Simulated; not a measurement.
# La2Al8Ru2, r2SCAN: a self-consistent calculation at fixed positions

Program: an electronic-structure code (development build), plane waves with its own PAW datasets. The cell is a known structure type with other elements put in, then strained and with its atoms displaced. It was generated, and needn't be a real material.

## Input

Lengths are in Å, energies in eV and positions fractional. Keys for the starting density, mixing and convergence are left out.

```yaml
crystal:
  lattice:
    - [8.020356, 0.145474, 0.172806]
    - [0.07711, 4.041232, 0.005121]
    - [0.157592, 0.008811, 7.20589]
  atoms:
    - { symbol: La, position: [0.264019, 0.001945, 0.394182] }
    - { symbol: La, position: [0.76531, 0.007006, 0.619157] }
    - { symbol: Al, position: [0.99908, 0.005682, 0.007488] }
    - { symbol: Al, position: [0.484405, 0.007678, 0.005675] }
    - { symbol: Al, position: [0.259067, 0.50238, 0.012993] }
    - { symbol: Al, position: [0.773686, 0.456333, 0.982264] }
    - { symbol: Ru, position: [0.259215, 0.020489, 0.822022] }
    - { symbol: Ru, position: [0.741082, 0.986862, 0.189326] }
    - { symbol: Al, position: [0.059206, 0.496433, 0.712782] }
    - { symbol: Al, position: [0.417527, 0.473046, 0.713975] }
    - { symbol: Al, position: [0.565488, 0.503114, 0.299805] }
    - { symbol: Al, position: [0.954743, 0.479878, 0.298221] }
kpoints:
  mp_grid: { grid: [3, 5, 3], shift: [0.5, 0.5, 0.5] }
magnetization:
  spin_polarized: false
scf:
  occupations: { method: gaussian, width: 0.1577 }
  lower_state_search: "off"
hamiltonian:
  pseudopotentials: { kind: paw }
  xc: r2scan
basis:
  ecutwfc: 500
```

## Result

- Free energy: -28639.9918 eV per cell, -2386.6660 eV per atom (its zero depends on the PAW datasets)
- Energy extrapolated to zero smearing: -28639.9596 eV per cell
- Valence electrons: 78
- k-points at the start of the run: 23
- Spin: not polarised

Electrons near each atom are the smooth valence density's integral over a sphere (radii in Å: La 1.40, Al 1.40, Ru 1.40). The spheres may overlap, only waves up to 11 Å⁻¹ are summed, and the values aren't ionic charges.

| Atom | Electrons |
|---|---|
| La 1 | 8.24 |
| La 2 | 8.21 |
| Al 3 | 2.42 |
| Al 4 | 2.43 |
| Al 5 | 2.48 |
| Al 6 | 2.33 |
| Ru 7 | 15.71 |
| Ru 8 | 15.48 |
| Al 9 | 2.12 |
| Al 10 | 2.32 |
| Al 11 | 2.13 |
| Al 12 | 2.03 |

Long-wave Fourier components of the smooth valence density, as its integral over the cell times exp(-iG·r), in electrons:

| h k l | d, Å | Re | Im |
|---|---|---|---|
| 1 0 0 | 8.010 | -1.16 | -0.69 |
| 0 0 1 | 7.201 | 4.92 | 0.12 |
| 1 0 1 | 5.474 | 16.9 | 0.34 |
| 1 0 -1 | 5.243 | -17.7 | -1.63 |
| 0 1 0 | 4.039 | 31.1 | -1.75 |
| 2 0 0 | 4.005 | -32.4 | 3.05 |
| 1 1 0 | 3.662 | -3.52 | 0.14 |
| 0 0 2 | 3.600 | -13.1 | 1.16 |
| 2 0 1 | 3.567 | -4.89 | -1.05 |
| 1 -1 0 | 3.554 | 0.60 | 0.21 |
| 0 1 1 | 3.525 | 4.63 | -0.52 |
| 0 1 -1 | 3.521 | -0.12 | -0.15 |
| 2 0 -1 | 3.438 | 0.65 | -0.44 |
| 1 0 2 | 3.338 | 24.8 | -2.78 |

This state isn't known to be the ground state.
